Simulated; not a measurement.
# ISr2Te, PBE0: a self-consistent calculation at fixed positions

Program: an electronic-structure code (development build), plane waves with its own PAW datasets. The cell is a known structure type with other elements put in, at an estimated volume. It was generated, and needn't be a real material.

## Input

Lengths are in Å, energies in eV and positions fractional. Keys for the starting density, mixing and convergence are left out.

```yaml
crystal:
  lattice:
    - [4.314188, 0.0, 0.0]
    - [-2.157094, 3.736201, 0.0]
    - [0.0, -2.490797, 8.278492]
  atoms:
    - { symbol: I, position: [0.0, 0.0, 0.0] }
    - { symbol: Sr, position: [0.22397, 0.44794, 0.67191] }
    - { symbol: Sr, position: [0.77603, 0.55206, 0.32809] }
    - { symbol: Te, position: [0.5, 0.0, 0.5] }
kpoints:
  mp_grid: { grid: [3, 3, 1], shift: [0, 0, 0] }
magnetization:
  spin_polarized: false
scf:
  occupations: { method: cold, width: 0.0709 }
hamiltonian:
  pseudopotentials: { kind: paw }
  xc: pbe0
basis:
  ecutwfc: 420
```

## Result

The hybrid ran on the mesh above. Its free energy and density were then corrected to a 5×5×2 mesh, by adding the change that a PBE run showed between the two meshes.

- Free energy: -21597.5035 eV per cell, -5399.3759 eV per atom (its zero depends on the PAW datasets)
- Valence electrons: 53
- k-points at the start of the run: 4
- Spin: not polarised

Electrons near each atom are the smooth valence density's integral over a sphere (radii in Å: I 1.40, Sr 1.40, Te 1.40). The spheres may overlap, only waves up to 11 Å⁻¹ are summed, and the values aren't ionic charges.

| Atom | Electrons |
|---|---|
| I 1 | 15.12 |
| Sr 2 | 8.21 |
| Sr 3 | 8.21 |
| Te 4 | 14.56 |

Long-wave Fourier components of the smooth valence density, as its integral over the cell times exp(-iG·r), in electrons:

| h k l | d, Å | Re | Im |
|---|---|---|---|
| 0 0 1 | 8.278 | -7.35 | 0.00 |
| 0 0 2 | 4.139 | 17.9 | 0.00 |
| 0 1 -1 | 3.695 | 2.66 | 0.00 |
| 1 0 0 | 3.695 | 2.66 | 0.00 |
| 1 -1 0 | 3.695 | 2.66 | 0.00 |
| 0 1 0 | 3.578 | 12.0 | 0.00 |
| 1 0 -1 | 3.578 | 11.9 | 0.00 |
| 1 -1 1 | 3.578 | 11.9 | 0.00 |
| 0 1 -2 | 3.201 | 28.5 | 0.00 |
| 1 0 1 | 3.201 | 28.5 | 0.00 |
| 1 -1 -1 | 3.201 | 28.5 | 0.00 |
| 0 1 1 | 2.986 | 7.37 | 0.00 |
| 1 0 -2 | 2.986 | 7.37 | 0.00 |
| 1 -1 2 | 2.986 | 7.37 | 0.00 |

This state isn't known to be the ground state.
